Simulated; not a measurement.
# ZnWO6Sr2, PBE: a self-consistent calculation at fixed positions

Program: an electronic-structure code (development build), plane waves with its own PAW datasets. The cell is a slab in vacuum. It was generated, and needn't be a real material.

## Input

Lengths are in Å, energies in eV and positions fractional. Keys for the starting density, mixing and convergence are left out.

```yaml
crystal:
  lattice:
    - [5.823907, 0.0, 0.0]
    - [-0.08527, 5.36154, 0.0]
    - [0.0, 0.0, 16.270672]
  atoms:
    - { symbol: Zn, position: [0.097854, 0.932594, 0.193728] }
    - { symbol: W, position: [0.609265, 0.408305, 0.189282] }
    - { symbol: O, position: [0.328463, 0.700128, 0.189747] }
    - { symbol: O, position: [0.126296, 0.892642, 0.07071] }
    - { symbol: O, position: [0.876957, 0.124812, 0.183241] }
    - { symbol: O, position: [0.614176, 0.335551, 0.054931] }
    - { symbol: O, position: [0.876958, 0.69385, 0.192063] }
    - { symbol: O, position: [0.329093, 0.13572, 0.182249] }
    - { symbol: Sr, position: [0.105219, 0.362235, 0.076461] }
    - { symbol: Sr, position: [0.601932, 0.91295, 0.059488] }
kpoints:
  mp_grid: { grid: [3, 4, 1], shift: [0.5, 0.5, 0.0] }
magnetization:
  spin_polarized: false
scf:
  occupations: { method: fermi_dirac }
  lower_state_search: "off"
hamiltonian:
  pseudopotentials: { kind: paw }
  xc: pbe
basis:
  ecutwfc: 420
```

## Result

- Free energy: -24193.5790 eV per cell, -2419.3579 eV per atom (its zero depends on the PAW datasets)
- Energy extrapolated to zero smearing: -24193.5249 eV per cell
- Valence electrons: 82
- k-points at the start of the run: 6
- Spin: not polarised

Electrons near each atom are the smooth valence density's integral over a sphere (radii in Å: Zn 1.40, W 1.40, O 0.95, Sr 1.40). The spheres may overlap, only waves up to 11 Å⁻¹ are summed, and the values aren't ionic charges.

| Atom | Electrons |
|---|---|
| Zn 1 | 13.72 |
| W 2 | 11.88 |
| O 3 | 5.53 |
| O 4 | 5.54 |
| O 5 | 5.72 |
| O 6 | 5.55 |
| O 7 | 5.58 |
| O 8 | 5.67 |
| Sr 9 | 8.06 |
| Sr 10 | 8.06 |

Long-wave Fourier components of the smooth valence density, as its integral over the cell times exp(-iG·r), in electrons:

| h k l | d, Å | Re | Im |
|---|---|---|---|
| 0 0 1 | 16.271 | 46.9 | -58.4 |
| 0 0 2 | 8.135 | -14.4 | -54.1 |
| 1 0 0 | 5.823 | 2.42 | -1.63 |
| 1 0 1 | 5.483 | -1.98 | -3.98 |
| 1 0 -1 | 5.483 | 2.13 | 2.97 |
| 0 0 3 | 5.424 | -31.4 | -6.80 |
| 0 1 0 | 5.362 | 7.46 | -2.27 |
| 0 1 1 | 5.092 | 4.28 | -8.00 |
| 0 1 -1 | 5.092 | 4.86 | 2.14 |
| 1 0 2 | 4.735 | -6.29 | -0.81 |
| 1 0 -2 | 4.735 | -1.88 | 4.49 |
| 0 1 2 | 4.477 | -3.13 | -8.28 |
| 0 1 -2 | 4.477 | 1.44 | 1.80 |
| 0 0 4 | 4.068 | -0.18 | 16.9 |

This state isn't known to be the ground state.
